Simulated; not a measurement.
# Zn4As6Br2, PBE: a self-consistent calculation at fixed positions

Program: an electronic-structure code (development build), plane waves with its own PAW datasets. The cell is a known structure type with other elements put in, at an estimated volume. It was generated, and needn't be a real material.

## Input

Lengths are in Å, energies in eV and positions fractional. Keys for the starting density, mixing and convergence are left out.

```yaml
crystal:
  lattice:
    - [3.991052, 4.531477, 0.0]
    - [3.991052, -4.531477, 0.0]
    - [1.507622, 0.0, -7.544919]
  atoms:
    - { symbol: Zn, position: [0.153, 0.847, 0.0] }
    - { symbol: Zn, position: [0.847, 0.153, 0.5] }
    - { symbol: Zn, position: [0.644, 0.36, 0.914] }
    - { symbol: Zn, position: [0.36, 0.644, 0.414] }
    - { symbol: As, position: [0.168, 0.074, 0.683] }
    - { symbol: As, position: [0.074, 0.168, 0.183] }
    - { symbol: As, position: [0.032, 0.452, 0.961] }
    - { symbol: As, position: [0.452, 0.032, 0.461] }
    - { symbol: As, position: [0.417, 0.323, 0.243] }
    - { symbol: As, position: [0.323, 0.417, 0.743] }
    - { symbol: Br, position: [0.623, 0.883, 0.96] }
    - { symbol: Br, position: [0.883, 0.623, 0.46] }
kpoints:
  mp_grid: { grid: [3, 3, 3], shift: [0.5, 0.5, 0.0] }
magnetization:
  spin_polarized: false
scf:
  occupations: { method: fermi_dirac }
  lower_state_search: "off"
hamiltonian:
  pseudopotentials: { kind: paw }
  xc: pbe
basis:
  ecutwfc: 420
```

## Result

- Free energy: -47981.9092 eV per cell, -3998.4924 eV per atom (its zero depends on the PAW datasets)
- Energy extrapolated to zero smearing: -47981.9089 eV per cell
- Valence electrons: 152
- k-points at the start of the run: 10
- Spin: not polarised

Electrons near each atom are the smooth valence density's integral over a sphere (radii in Å: Zn 1.40, As 1.40, Br 1.40). The spheres may overlap, only waves up to 11 Å⁻¹ are summed, and the values aren't ionic charges.

| Atom | Electrons |
|---|---|
| Zn 1 | 11.10 |
| Zn 2 | 11.10 |
| Zn 3 | 11.14 |
| Zn 4 | 11.14 |
| As 5 | 14.30 |
| As 6 | 14.30 |
| As 7 | 14.34 |
| As 8 | 14.34 |
| As 9 | 14.30 |
| As 10 | 14.30 |
| Br 11 | 6.03 |
| Br 12 | 6.03 |

Long-wave Fourier components of the smooth valence density, as its integral over the cell times exp(-iG·r), in electrons:

| h k l | d, Å | Re | Im |
|---|---|---|---|
| 0 1 0 | 5.924 | 0.32 | -34.8 |
| 1 0 0 | 5.924 | 0.32 | -34.8 |
| 0 1 1 | 5.036 | -20.0 | -5.56 |
| 1 0 1 | 5.036 | 20.0 | 5.56 |
| 1 -1 0 | 4.532 | 7.66 | 0.00 |
| 0 1 -1 | 4.356 | -16.8 | 4.23 |
| 1 0 -1 | 4.356 | 16.8 | -4.23 |
| 1 1 0 | 3.914 | 6.20 | -2.48 |
| 1 -1 1 | 3.885 | 3.66 | -10.2 |
| 1 -1 -1 | 3.885 | -3.66 | -10.2 |
| 0 0 2 | 3.772 | 16.7 | 12.1 |
| 0 1 2 | 3.420 | -2.49 | 4.41 |
| 1 0 2 | 3.420 | -2.49 | 4.41 |
| 1 1 2 | 3.029 | -9.46 | -6.43 |

This state isn't known to be the ground state.
